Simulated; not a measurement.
# IrO6MgSr2, PBE: a self-consistent calculation at fixed positions

Program: an electronic-structure code (development build), plane waves with its own PAW datasets. The cell is a known structure type with other elements put in, then strained and with its atoms displaced. It was generated, and needn't be a real material.

## Input

Lengths are in Å, energies in eV and positions fractional. Keys for the starting density, mixing and convergence are left out.

```yaml
crystal:
  lattice:
    - [0.02251, 5.441341, 0.027964]
    - [5.678062, 0.02251, -0.111466]
    - [2.929554, 2.712039, -4.016049]
  atoms:
    - { symbol: Ir, position: [0.994824, 0.011312, 0.993698] }
    - { symbol: O, position: [0.257729, 0.245919, 0.005676] }
    - { symbol: O, position: [0.244771, 0.751077, 0.996706] }
    - { symbol: O, position: [0.758462, 0.762094, 0.988605] }
    - { symbol: O, position: [0.757779, 0.242899, 0.994248] }
    - { symbol: Mg, position: [0.505825, 0.501051, 9.2e-05] }
    - { symbol: O, position: [0.249744, 0.246656, 0.50568] }
    - { symbol: O, position: [0.751988, 0.756108, 0.50019] }
    - { symbol: Sr, position: [0.747847, 0.247008, 0.505105] }
    - { symbol: Sr, position: [0.25199, 0.756449, 0.482991] }
kpoints:
  mp_grid: { grid: [4, 4, 5], shift: [0.5, 0.5, 0.5] }
magnetization:
  spin_polarized: false
scf:
  occupations: { method: fermi_dirac }
  lower_state_search: "off"
hamiltonian:
  pseudopotentials: { kind: paw }
  xc: pbe
basis:
  ecutwfc: 420
```

## Result

- Free energy: -24357.5632 eV per cell, -2435.7563 eV per atom (its zero depends on the PAW datasets)
- Energy extrapolated to zero smearing: -24357.4584 eV per cell
- Valence electrons: 83
- k-points at the start of the run: 40
- Spin: not polarised

Electrons near each atom are the smooth valence density's integral over a sphere (radii in Å: Ir 1.40, O 0.95, Mg 1.40, Sr 1.40). The spheres may overlap, only waves up to 11 Å⁻¹ are summed, and the values aren't ionic charges.

| Atom | Electrons |
|---|---|
| Ir 1 | 16.78 |
| O 2 | 5.68 |
| O 3 | 5.67 |
| O 4 | 5.71 |
| O 5 | 5.77 |
| Mg 6 | 10.19 |
| O 7 | 5.70 |
| O 8 | 5.67 |
| Sr 9 | 8.04 |
| Sr 10 | 8.04 |

Long-wave Fourier components of the smooth valence density, as its integral over the cell times exp(-iG·r), in electrons:

| h k l | d, Å | Re | Im |
|---|---|---|---|
| 0 1 1 | 4.707 | 5.49 | -0.30 |
| 0 1 0 | 4.533 | 6.10 | -0.81 |
| 1 0 0 | 4.511 | 4.93 | 0.66 |
| 1 0 1 | 4.467 | 3.65 | 1.13 |
| 0 0 1 | 3.972 | 18.0 | 0.68 |
| 1 1 1 | 3.944 | 17.9 | 0.00 |
| 1 -1 0 | 3.911 | 17.9 | 0.91 |
| 0 2 1 | 2.837 | 16.0 | -1.51 |
| 1 -1 -1 | 2.837 | 16.0 | 0.07 |
| 1 1 2 | 2.827 | 15.9 | 2.00 |
| 1 1 0 | 2.771 | 15.6 | 0.14 |
| 1 -1 1 | 2.740 | 15.3 | 1.51 |
| 2 0 1 | 2.720 | 15.3 | 1.09 |
| 0 1 2 | 2.437 | 0.36 | 0.08 |

This state isn't known to be the ground state.
